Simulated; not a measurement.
# Ge2P6, r2SCAN: a self-consistent calculation at fixed positions

Program: an electronic-structure code (development build), plane waves with its own PAW datasets. The cell matches entry 1527464 of the Crystallography Open Database, at 1.026 times its volume per atom.

## Input

Lengths are in Å, energies in eV and positions fractional. Keys for the starting density, mixing and convergence are left out.

```yaml
crystal:
  lattice:
    - [3.55515, 2.052567, 3.338986]
    - [-3.55515, 2.052567, 3.338986]
    - [0.0, -4.105134, 3.338986]
  atoms:
    - { symbol: Ge, position: [0.269, 0.269, 0.269] }
    - { symbol: Ge, position: [0.731, 0.731, 0.731] }
    - { symbol: P, position: [0.797, 0.252, 0.797] }
    - { symbol: P, position: [0.797, 0.797, 0.252] }
    - { symbol: P, position: [0.252, 0.797, 0.797] }
    - { symbol: P, position: [0.203, 0.748, 0.203] }
    - { symbol: P, position: [0.748, 0.203, 0.203] }
    - { symbol: P, position: [0.203, 0.203, 0.748] }
kpoints:
  mp_grid: { grid: [4, 4, 4], shift: [0.5, 0.5, 0.5] }
magnetization:
  spin_polarized: false
scf:
  occupations: { method: fermi_dirac }
  lower_state_search: "off"
hamiltonian:
  pseudopotentials: { kind: paw }
  xc: r2scan
basis:
  ecutwfc: 500
```

## Result

- Free energy: -13160.2845 eV per cell, -1645.0356 eV per atom (its zero depends on the PAW datasets)
- Energy extrapolated to zero smearing: -13160.2591 eV per cell
- Valence electrons: 58
- k-points at the start of the run: 10
- Spin: not polarised

Electrons near each atom are the smooth valence density's integral over a sphere (radii in Å: Ge 1.40, P 1.39). The spheres may overlap, only waves up to 11 Å⁻¹ are summed, and the values aren't ionic charges.

| Atom | Electrons |
|---|---|
| Ge 1 | 12.86 |
| Ge 2 | 12.86 |
| P 3 | 4.86 |
| P 4 | 4.86 |
| P 5 | 4.86 |
| P 6 | 4.86 |
| P 7 | 4.86 |
| P 8 | 4.86 |

Long-wave Fourier components of the smooth valence density, as its integral over the cell times exp(-iG·r), in electrons:

| h k l | d, Å | Re | Im |
|---|---|---|---|
| 0 0 1 | 5.246 | 1.16 | 0.00 |
| 1 0 0 | 5.246 | 1.16 | 0.00 |
| 0 1 0 | 5.246 | 1.16 | 0.00 |
| 0 1 1 | 3.885 | -15.5 | 0.00 |
| 1 0 1 | 3.885 | -15.5 | 0.00 |
| 1 1 0 | 3.885 | -15.5 | 0.00 |
| 1 0 -1 | 3.555 | 16.7 | 0.00 |
| 0 1 -1 | 3.555 | 16.7 | 0.00 |
| 1 -1 0 | 3.555 | 16.7 | 0.00 |
| 1 1 1 | 3.339 | 14.3 | 0.00 |
| 1 -1 1 | 2.943 | -4.23 | 0.00 |
| 1 -1 -1 | 2.943 | -4.23 | 0.00 |
| 1 1 -1 | 2.943 | -4.23 | 0.00 |
| 0 0 2 | 2.623 | -24.0 | 0.00 |

This state isn't known to be the ground state.
